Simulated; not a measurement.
# LiRhO2, HSE06: a self-consistent calculation at fixed positions

Program: an electronic-structure code (development build), plane waves with its own PAW datasets. The cell is a crystal's, with a point defect. It was generated, and needn't be a real material.

## Input

Lengths are in Å, energies in eV and positions fractional. Keys for the starting density, mixing and convergence are left out.

```yaml
crystal:
  lattice:
    - [2.952397, -0.019729, 0.000962]
    - [-1.493285, 2.585145, -0.014909]
    - [-1.480375, 0.841996, 4.6746]
  atoms:
    - { symbol: Li, position: [0.078392, 0.042379, 0.026794] }
    - { symbol: Rh, position: [0.498709, 0.483351, 0.52669], spin: 1.0 }
    - { symbol: O, position: [0.206418, 0.713932, 0.746073] }
    - { symbol: O, position: [0.793302, 0.269518, 0.277385] }
kpoints:
  mp_grid: { grid: [4, 4, 2], shift: [0, 0, 0] }
magnetization:
  spin_polarized: true
scf:
  occupations: { method: fermi_dirac }
hamiltonian:
  pseudopotentials: { kind: paw }
  xc: hse06
basis:
  ecutwfc: 420
```

## Result

The hybrid ran on the mesh above. Its free energy and density were then corrected to a 7×7×4 mesh, by adding the change that a PBE run showed between the two meshes.

- Free energy: -7744.0368 eV per cell, -1936.0092 eV per atom (its zero depends on the PAW datasets)
- Valence electrons: 32
- k-points at the start of the run: 20
- Spin: collinear, with every site's spin moment under 0.01 μB

Electrons near each atom are the smooth valence density's integral over a sphere (radii in Å: Li 1.40, Rh 1.40, O 0.95). The spheres may overlap, only waves up to 11 Å⁻¹ are summed, and the values aren't ionic charges.

| Atom | Electrons |
|---|---|
| Li 1 | 3.45 |
| Rh 2 | 16.93 |
| O 3 | 5.81 |
| O 4 | 5.76 |

Long-wave Fourier components of the smooth valence density, as the integral over the cell of the density times exp(-iG·r), in electrons:

| h k l | d, Å | Re | Im |
|---|---|---|---|
| 0 0 1 | 4.680 | -12.2 | 1.94 |
| 0 1 0 | 2.538 | -8.80 | -1.49 |
| 1 -1 -1 | 2.531 | -7.38 | -0.75 |
| 1 0 0 | 2.503 | -5.40 | -0.89 |
| 1 -1 0 | 2.423 | 2.70 | -0.83 |
| 0 1 1 | 2.409 | 2.81 | -1.10 |
| 1 0 -1 | 2.398 | 2.63 | 0.41 |
| 0 0 2 | 2.340 | 2.30 | -2.24 |
| 0 1 -1 | 2.087 | 14.7 | 2.57 |
| 1 -1 -2 | 2.071 | 14.6 | 2.44 |
| 1 0 1 | 2.056 | 13.9 | -2.47 |
| 1 -1 1 | 1.904 | -3.63 | 0.93 |
| 1 0 -2 | 1.891 | -4.85 | -2.38 |
| 0 1 2 | 1.887 | -2.80 | 0.38 |

This state isn't known to be the ground state.
